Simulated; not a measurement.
# FeBr2, a composed functional: a self-consistent calculation at fixed positions

Program: an electronic-structure code (development build), plane waves with its own PAW datasets. The cell matches entry 9009102 of the Crystallography Open Database, at 0.977 times its volume per atom.

## Input

Lengths are in Å, energies in eV and positions fractional. Keys for the starting density, mixing and convergence are left out.

```yaml
crystal:
  lattice:
    - [3.71082718, 0.0, 0.0]
    - [-1.85541359, 3.21367555, 0.0]
    - [0.0, 0.0, 6.12187264]
  atoms:
    - { symbol: Fe, position: [0.0, 0.0, 0.0] }
    - { symbol: Br, position: [0.33333, 0.66667, 0.25] }
    - { symbol: Br, position: [0.66667, 0.33333, 0.75] }
kpoints:
  mp_grid: { grid: [6, 6, 3], shift: [0.0, 0.0, 0.0] }
magnetization:
  spin_polarized: false
scf:
  occupations: { method: fermi_dirac, width: 0.1121 }
  lower_state_search: "off"
hamiltonian:
  pseudopotentials: { kind: paw }
  xc: { exchange: { rpbe: 0.51, pbe: 0.49 }, correlation: pbesol }
basis:
  ecutwfc: 420
```

## Result

- Free energy: -10073.6803 eV per cell, -3357.8934 eV per atom (its zero depends on the PAW datasets)
- Energy extrapolated to zero smearing: -10073.6189 eV per cell
- Valence electrons: 30
- k-points at the start of the run: 17
- Spin: not polarised

Electrons near each atom are the smooth valence density's integral over a sphere (radii in Å: Fe 1.40, Br 1.40). The spheres may overlap, only waves up to 11 Å⁻¹ are summed, and the values aren't ionic charges.

| Atom | Electrons |
|---|---|
| Fe 1 | 15.24 |
| Br 2 | 6.04 |
| Br 3 | 6.04 |

Long-wave Fourier components of the smooth valence density, as its integral over the cell times exp(-iG·r), in electrons:

| h k l | d, Å | Re | Im |
|---|---|---|---|
| 0 0 1 | 6.122 | 14.5 | 0.00 |
| 1 0 0 | 3.214 | 8.65 | 0.00 |
| 0 1 0 | 3.214 | 8.65 | 0.00 |
| 1 -1 0 | 3.214 | 8.65 | 0.00 |
| 0 0 2 | 3.061 | 5.68 | 0.00 |
| 0 1 1 | 2.845 | 15.4 | 0.00 |
| 0 1 -1 | 2.845 | 6.63 | 0.00 |
| 1 0 1 | 2.845 | 6.63 | 0.00 |
| 1 0 -1 | 2.845 | 15.4 | 0.00 |
| 1 -1 1 | 2.845 | 15.4 | 0.00 |
| 1 -1 -1 | 2.845 | 6.63 | 0.00 |
| 1 0 2 | 2.216 | 10.5 | 0.00 |
| 1 0 -2 | 2.216 | 10.5 | 0.00 |
| 0 1 2 | 2.216 | 10.5 | 0.00 |

This state isn't known to be the ground state.
